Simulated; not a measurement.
# MnNi2Cl2, a composed functional: a self-consistent calculation at fixed positions

Program: an electronic-structure code (development build), plane waves with its own PAW datasets. The cell is a known structure type with other elements put in, at an estimated volume. It was generated, and needn't be a real material.

## Input

Lengths are in Å, energies in eV and positions fractional. Keys for the starting density, mixing and convergence are left out.

```yaml
crystal:
  lattice:
    - [-3.918054, 0.0, 0.0]
    - [0.0, -4.101219, 4.046418]
    - [0.0, 4.101219, 4.046418]
  atoms:
    - { symbol: Mn, position: [0.0, 0.0, 0.0], spin: 4.5 }
    - { symbol: Ni, position: [0.0, 0.75, 0.25], spin: 2.0 }
    - { symbol: Ni, position: [0.0, 0.25, 0.75], spin: 2.0 }
    - { symbol: Cl, position: [0.5, 0.226, 0.226] }
    - { symbol: Cl, position: [0.5, 0.774, 0.774] }
kpoints:
  mp_grid: { grid: [5, 3, 3], shift: [0, 0, 0] }
magnetization:
  spin_polarized: true
scf:
  occupations: { method: gaussian, width: 0.0186 }
hamiltonian:
  pseudopotentials: { kind: paw }
  xc: { preset: r2scan0, exx: 0.114 }
basis:
  ecutwfc: 500
```

## Result

- Free energy: -17754.7924 eV per cell, -3550.9585 eV per atom (its zero depends on the PAW datasets)
- Energy extrapolated to zero smearing: -17754.7922 eV per cell
- Valence electrons: 65
- k-points at the start of the run: 12
- Spin: collinear
- Total spin moment of the cell: about 8.2 μB

Electrons near each atom are the smooth valence density's integral over a sphere (radii in Å: Mn 1.40, Ni 1.38, Cl 1.28). The spheres may overlap, only waves up to 11 Å⁻¹ are summed, and the values aren't ionic charges. The spin moments are the program's own, from other spheres that don't overlap.

| Atom | Electrons | Spin moment, μB |
|---|---|---|
| Mn 1 | 14.59 | 3.73 |
| Ni 2 | 17.16 | 1.28 |
| Ni 3 | 17.16 | 1.28 |
| Cl 4 | 6.16 | 0.10 |
| Cl 5 | 6.16 | 0.10 |

Long-wave Fourier components of the smooth valence density, as its integral over the cell times exp(-iG·r), in electrons:

| h k l | d, Å | Re | Im |
|---|---|---|---|
| 0 0 1 | 5.761 | 15.1 | 0.00 |
| 0 1 0 | 5.761 | 15.1 | 0.00 |
| 0 1 -1 | 4.101 | -8.62 | 0.00 |
| 0 1 1 | 4.046 | 33.0 | 0.00 |
| 1 0 0 | 3.918 | 32.3 | 0.00 |
| 1 0 1 | 3.240 | 9.76 | 0.00 |
| 1 0 -1 | 3.240 | 9.76 | 0.00 |
| 1 1 0 | 3.240 | 9.76 | 0.00 |
| 1 -1 0 | 3.240 | 9.76 | 0.00 |
| 0 0 2 | 2.880 | -22.7 | 0.00 |
| 0 2 0 | 2.880 | -22.7 | 0.00 |
| 1 1 -1 | 2.833 | -22.8 | 0.00 |
| 1 -1 1 | 2.833 | -22.8 | 0.00 |
| 1 1 1 | 2.815 | 42.5 | 0.00 |

This state isn't known to be the ground state.
